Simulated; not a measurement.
# Ru3B2Ce, r2SCAN: a self-consistent calculation at fixed positions

Program: an electronic-structure code (development build), plane waves with its own PAW datasets. The cell matches entry 1510974 of the Crystallography Open Database, at 1.000 times its volume per atom.

## Input

Lengths are in Å, energies in eV and positions fractional. Keys for the starting density, mixing and convergence are left out.

```yaml
crystal:
  lattice:
    - [5.527, 0.0, 0.0]
    - [-2.7635, 4.78652, 0.0]
    - [0.0, 0.0, 2.991]
  atoms:
    - { symbol: Ru, position: [0.5, 0.0, 0.5] }
    - { symbol: Ru, position: [0.5, 0.5, 0.5] }
    - { symbol: Ru, position: [0.0, 0.5, 0.5] }
    - { symbol: B, position: [0.3333, 0.6667, 0.0] }
    - { symbol: B, position: [0.6666, 0.3333, 0.0] }
    - { symbol: Ce, position: [0.0, 0.0, 0.0] }
kpoints:
  mp_grid: { grid: [4, 4, 6], shift: [0.0, 0.0, 0.5] }
magnetization:
  spin_polarized: false
scf:
  occupations: { method: fermi_dirac, width: 0.1291 }
  lower_state_search: standard
hamiltonian:
  pseudopotentials: { kind: paw }
  xc: r2scan
basis:
  ecutwfc: 500
```

## Result

- Free energy: -24578.2662 eV per cell, -4096.3777 eV per atom (its zero depends on the PAW datasets)
- Energy extrapolated to zero smearing: -24578.1304 eV per cell
- Valence electrons: 66
- k-points at the start of the run: 21
- Spin: not polarised

Electrons near each atom are the smooth valence density's integral over a sphere (radii in Å: Ru 1.40, B 1.15, Ce 1.40). The spheres may overlap, only waves up to 11 Å⁻¹ are summed, and the values aren't ionic charges.

| Atom | Electrons |
|---|---|
| Ru 1 | 15.56 |
| Ru 2 | 15.56 |
| Ru 3 | 15.56 |
| B 4 | 3.19 |
| B 5 | 3.19 |
| Ce 6 | 9.46 |

Long-wave Fourier components of the smooth valence density, as its integral over the cell times exp(-iG·r), in electrons:

| h k l | d, Å | Re | Im |
|---|---|---|---|
| 1 0 0 | 4.787 | -7.23 | 0.00 |
| 1 -1 0 | 4.787 | -7.23 | 0.00 |
| 0 1 0 | 4.787 | -7.23 | 0.00 |
| 0 0 1 | 2.991 | -21.6 | 0.00 |
| 2 -1 0 | 2.764 | -2.85 | 0.00 |
| 1 1 0 | 2.764 | -2.85 | 0.00 |
| 1 -2 0 | 2.764 | -2.85 | 0.00 |
| 1 0 1 | 2.537 | 10.3 | 0.00 |
| 1 0 -1 | 2.537 | 10.3 | 0.00 |
| 1 -1 1 | 2.537 | 10.3 | 0.00 |
| 1 -1 -1 | 2.537 | 10.3 | 0.00 |
| 0 1 1 | 2.537 | 10.3 | 0.00 |
| 0 1 -1 | 2.537 | 10.3 | 0.00 |
| 2 0 0 | 2.393 | 24.3 | 0.00 |

This state isn't known to be the ground state.
